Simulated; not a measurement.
# Br2F8K2, PBE: a self-consistent calculation at fixed positions

Program: an electronic-structure code (development build), plane waves with its own PAW datasets. The cell is a crystal's, with a point defect. It was generated, and needn't be a real material.

## Input

Lengths are in Å, energies in eV and positions fractional. Keys for the starting density, mixing and convergence are left out.

```yaml
crystal:
  lattice:
    - [0.007325, 6.082352, 0.070221]
    - [6.035553, 0.007325, -0.013476]
    - [3.033646, 2.98123, -5.424872]
  atoms:
    - { symbol: Br, position: [0.441805, 0.969057, 0.028257] }
    - { symbol: F, position: [0.009512, 0.506717, 0.985966] }
    - { symbol: K, position: [0.736355, 0.784213, 0.517291] }
    - { symbol: K, position: [0.242274, 0.25155, 0.501291] }
    - { symbol: F, position: [0.480253, 0.039713, 0.268519] }
    - { symbol: F, position: [0.112253, 0.266113, 0.210858] }
    - { symbol: F, position: [0.222677, 0.727614, 0.244304] }
    - { symbol: Br, position: [0.738996, 0.524323, 0.242285] }
    - { symbol: F, position: [0.975675, 0.782315, 0.726377] }
    - { symbol: F, position: [0.474828, 0.978334, 0.781073] }
    - { symbol: F, position: [0.283777, 0.464853, 0.753591] }
    - { symbol: F, position: [0.761693, 0.276803, 0.777095] }
kpoints:
  mp_grid: { grid: [4, 4, 4], shift: [0.5, 0.5, 0.5] }
magnetization:
  spin_polarized: false
scf:
  occupations: { method: fermi_dirac }
  lower_state_search: "off"
hamiltonian:
  pseudopotentials: { kind: paw }
  xc: pbe
total_charge: -1
basis:
  ecutwfc: 420
```

## Result

- Free energy: -15095.0489 eV per cell, -1257.9207 eV per atom (its zero depends on the PAW datasets)
- Energy extrapolated to zero smearing: -15094.9756 eV per cell
- Valence electrons: 89
- k-points at the start of the run: 32
- Spin: not polarised

Electrons near each atom are the smooth valence density's integral over a sphere (radii in Å: Br 1.40, F 0.96, K 1.40). The spheres may overlap, only waves up to 11 Å⁻¹ are summed, and the values aren't ionic charges.

| Atom | Electrons |
|---|---|
| Br 1 | 8.44 |
| F 2 | 6.54 |
| K 3 | 7.90 |
| K 4 | 7.95 |
| F 5 | 6.71 |
| F 6 | 6.61 |
| F 7 | 6.89 |
| Br 8 | 6.22 |
| F 9 | 6.61 |
| F 10 | 6.89 |
| F 11 | 6.60 |
| F 12 | 6.66 |

Long-wave Fourier components of the smooth valence density, as its integral over the cell times exp(-iG·r), in electrons:

| h k l | d, Å | Re | Im |
|---|---|---|---|
| 0 0 1 | 5.452 | -0.28 | 1.94 |
| 1 0 0 | 5.364 | -0.02 | -8.23 |
| 0 1 1 | 5.291 | -4.30 | -2.61 |
| 0 1 0 | 5.271 | -0.28 | -0.73 |
| 1 0 1 | 5.259 | -5.26 | -0.73 |
| 1 1 1 | 4.289 | -12.8 | 0.32 |
| 1 -1 0 | 4.278 | -12.3 | -0.80 |
| 1 -1 -1 | 3.398 | -20.0 | -1.13 |
| 1 1 0 | 3.393 | -23.8 | 3.08 |
| 1 1 2 | 3.350 | -15.4 | -3.38 |
| 1 -1 1 | 3.334 | -20.5 | 0.62 |
| 1 0 -1 | 3.152 | 10.0 | -2.53 |
| 0 1 2 | 3.120 | 0.20 | 2.23 |
| 0 1 -1 | 3.107 | -3.16 | 0.18 |

This state isn't known to be the ground state.
